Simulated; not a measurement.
# Zn2V4O8, PBE: a self-consistent calculation at fixed positions

Program: an electronic-structure code (development build), plane waves with its own PAW datasets. The cell is disordered. It was generated, and needn't be a real material.

## Input

Lengths are in Å, energies in eV and positions fractional. Keys for the starting density, mixing and convergence are left out.

```yaml
crystal:
  lattice:
    - [5.531205, -0.333244, -0.803629]
    - [-0.785453, 4.868491, -0.070714]
    - [0.683342, -0.289773, 6.051419]
  atoms:
    - { symbol: Zn, position: [0.424929, 0.985206, 0.01034] }
    - { symbol: Zn, position: [0.932551, 0.420851, 0.459886] }
    - { symbol: V, position: [0.798992, 0.431028, 0.035636], spin: 2.0 }
    - { symbol: V, position: [0.292528, 0.444584, 0.907741], spin: -2.0 }
    - { symbol: V, position: [0.374972, 0.845947, 0.580087], spin: 2.0 }
    - { symbol: V, position: [0.422539, 0.33999, 0.354667], spin: -2.0 }
    - { symbol: O, position: [0.073963, 0.926572, 0.82073] }
    - { symbol: O, position: [0.888713, 0.78601, 0.324308] }
    - { symbol: O, position: [0.596915, 0.748188, 0.205674] }
    - { symbol: O, position: [0.959124, 0.088948, 0.190027] }
    - { symbol: O, position: [0.645543, 0.312117, 0.675551] }
    - { symbol: O, position: [0.666189, 0.665184, 0.759586] }
    - { symbol: O, position: [0.130167, 0.159947, 0.598743] }
    - { symbol: O, position: [0.864503, 0.1245, 0.745039] }
kpoints:
  mp_grid: { grid: [4, 4, 3], shift: [0.5, 0.5, 0.5] }
magnetization:
  spin_polarized: true
scf:
  occupations: { method: fermi_dirac }
hamiltonian:
  pseudopotentials: { kind: paw }
  xc: pbe
basis:
  ecutwfc: 420
```

## Result

- Free energy: -22803.2191 eV per cell, -1628.8014 eV per atom (its zero depends on the PAW datasets)
- Energy extrapolated to zero smearing: -22803.0433 eV per cell
- Valence electrons: 124
- k-points at the start of the run: 24
- Spin: collinear
- Total spin moment of the cell: about -0.6 μB

Electrons near each atom are the smooth valence density's integral over a sphere (radii in Å: Zn 1.40, V 1.40, O 0.95). The spheres may overlap, only waves up to 11 Å⁻¹ are summed, and the values aren't ionic charges. The spin moments are the program's own, from other spheres that don't overlap.

| Atom | Electrons | Spin moment, μB |
|---|---|---|
| Zn 1 | 11.43 | 0.00 |
| Zn 2 | 11.43 | 0.01 |
| V 3 | 11.88 | 1.45 |
| V 4 | 11.84 | -1.81 |
| V 5 | 11.82 | 1.82 |
| V 6 | 11.88 | -1.70 |
| O 7 | 5.43 | -0.03 |
| O 8 | 5.43 | -0.13 |
| O 9 | 5.49 | 0.01 |
| O 10 | 5.41 | 0.01 |
| O 11 | 5.55 | 0.02 |
| O 12 | 5.46 | 0.04 |
| O 13 | 5.55 | -0.01 |
| O 14 | 5.45 | -0.10 |

Long-wave Fourier components of the smooth valence density, as the integral over the cell of the density times exp(-iG·r), in electrons:

| h k l | d, Å | Re | Im |
|---|---|---|---|
| 0 0 1 | 6.071 | 0.70 | 5.53 |
| 1 0 0 | 5.463 | -5.83 | 1.08 |
| 0 1 0 | 4.799 | -5.71 | -10.6 |
| 1 0 -1 | 4.160 | -13.0 | 2.31 |
| 1 -1 0 | 4.070 | 0.02 | -2.92 |
| 1 0 1 | 3.969 | 1.26 | 2.00 |
| 0 1 -1 | 3.936 | 1.49 | -3.72 |
| 0 1 1 | 3.615 | 0.95 | 6.52 |
| 1 -1 1 | 3.443 | -2.89 | -4.99 |
| 1 -1 -1 | 3.321 | 4.39 | 4.64 |
| 1 1 0 | 3.271 | -0.13 | -19.3 |
| 0 0 2 | 3.035 | 6.98 | 2.17 |
| 1 1 -1 | 2.991 | -6.76 | -8.14 |
| 1 1 1 | 2.780 | 4.53 | 12.4 |

This state isn't known to be the ground state.
